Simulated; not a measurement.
# Fe2Li2P2Lu2Zn2, r2SCAN: a self-consistent calculation at fixed positions

Program: an electronic-structure code (development build), plane waves with its own PAW datasets. The cell is a stack of two films. It was generated, and needn't be a real material.

## Input

Lengths are in Å, energies in eV and positions fractional. Keys for the starting density, mixing and convergence are left out.

```yaml
crystal:
  lattice:
    - [3.5372, 0.043201, 0.028145]
    - [0.043201, 3.494294, -0.022548]
    - [0.109017, -0.087335, 13.463004]
  atoms:
    - { symbol: Fe, position: [0.36359, 0.491535, 0.218399], spin: 4.0 }
    - { symbol: Fe, position: [0.906879, 0.970417, 0.229207], spin: -4.0 }
    - { symbol: Li, position: [0.846742, 0.488399, 0.125987] }
    - { symbol: Li, position: [0.375811, 0.040727, 0.33513] }
    - { symbol: P, position: [0.889845, 0.462088, 0.331958] }
    - { symbol: P, position: [0.365587, 0.006948, 0.123648] }
    - { symbol: Lu, position: [0.831636, 0.295659, 0.665871] }
    - { symbol: Lu, position: [0.844166, 0.316548, 0.926605] }
    - { symbol: Zn, position: [0.383554, 0.829686, 0.563286] }
    - { symbol: Zn, position: [0.279475, 0.74969, 0.808454] }
kpoints:
  mp_grid: { grid: [5, 5, 2], shift: [0.0, 0.0, 0.0] }
magnetization:
  spin_polarized: true
scf:
  occupations: { method: fermi_dirac }
hamiltonian:
  pseudopotentials: { kind: paw }
  xc: r2scan
basis:
  ecutwfc: 500
```

## Result

- Free energy: -47038.9346 eV per cell, -4703.8935 eV per atom (its zero depends on the PAW datasets)
- Energy extrapolated to zero smearing: -47038.8295 eV per cell
- Valence electrons: 122
- k-points at the start of the run: 26
- Spin: collinear
- Total spin moment of the cell: about -1.9 μB

Electrons near each atom are the smooth valence density's integral over a sphere (radii in Å: Fe 1.40, Li 1.40, P 1.39, Lu 1.40, Zn 1.40). The spheres may overlap, only waves up to 11 Å⁻¹ are summed, and the values aren't ionic charges. The spin moments are the program's own, from other spheres that don't overlap.

| Atom | Electrons | Spin moment, μB |
|---|---|---|
| Fe 1 | 16.85 | -0.63 |
| Fe 2 | 16.78 | -1.16 |
| Li 3 | 4.07 | 0.00 |
| Li 4 | 3.69 | 0.00 |
| P 5 | 4.98 | 0.03 |
| P 6 | 5.26 | 0.03 |
| Lu 7 | 22.86 | 0.00 |
| Lu 8 | 22.81 | -0.02 |
| Zn 9 | 11.20 | 0.00 |
| Zn 10 | 11.34 | 0.00 |

Long-wave Fourier components of the smooth valence density, as its integral over the cell times exp(-iG·r), in electrons:

| h k l | d, Å | Re | Im |
|---|---|---|---|
| 0 0 1 | 13.461 | 9.66 | 4.43 |
| 0 0 2 | 6.730 | -29.4 | -12.7 |
| 0 0 3 | 4.487 | 0.28 | 45.4 |
| 1 0 0 | 3.536 | 13.3 | 13.9 |
| 0 1 0 | 3.493 | -8.63 | -17.3 |
| 1 0 1 | 3.434 | -2.86 | 12.6 |
| 1 0 -1 | 3.406 | 21.7 | 0.94 |
| 0 1 -1 | 3.392 | -20.1 | -3.57 |
| 0 1 1 | 3.370 | 3.03 | -15.4 |
| 0 0 4 | 3.365 | -1.05 | 26.5 |
| 1 0 2 | 3.151 | -2.50 | 10.2 |
| 0 1 -2 | 3.117 | 2.27 | -0.79 |
| 1 0 -2 | 3.110 | -5.96 | 0.84 |
| 0 1 2 | 3.084 | -0.44 | -6.28 |

This state isn't known to be the ground state.
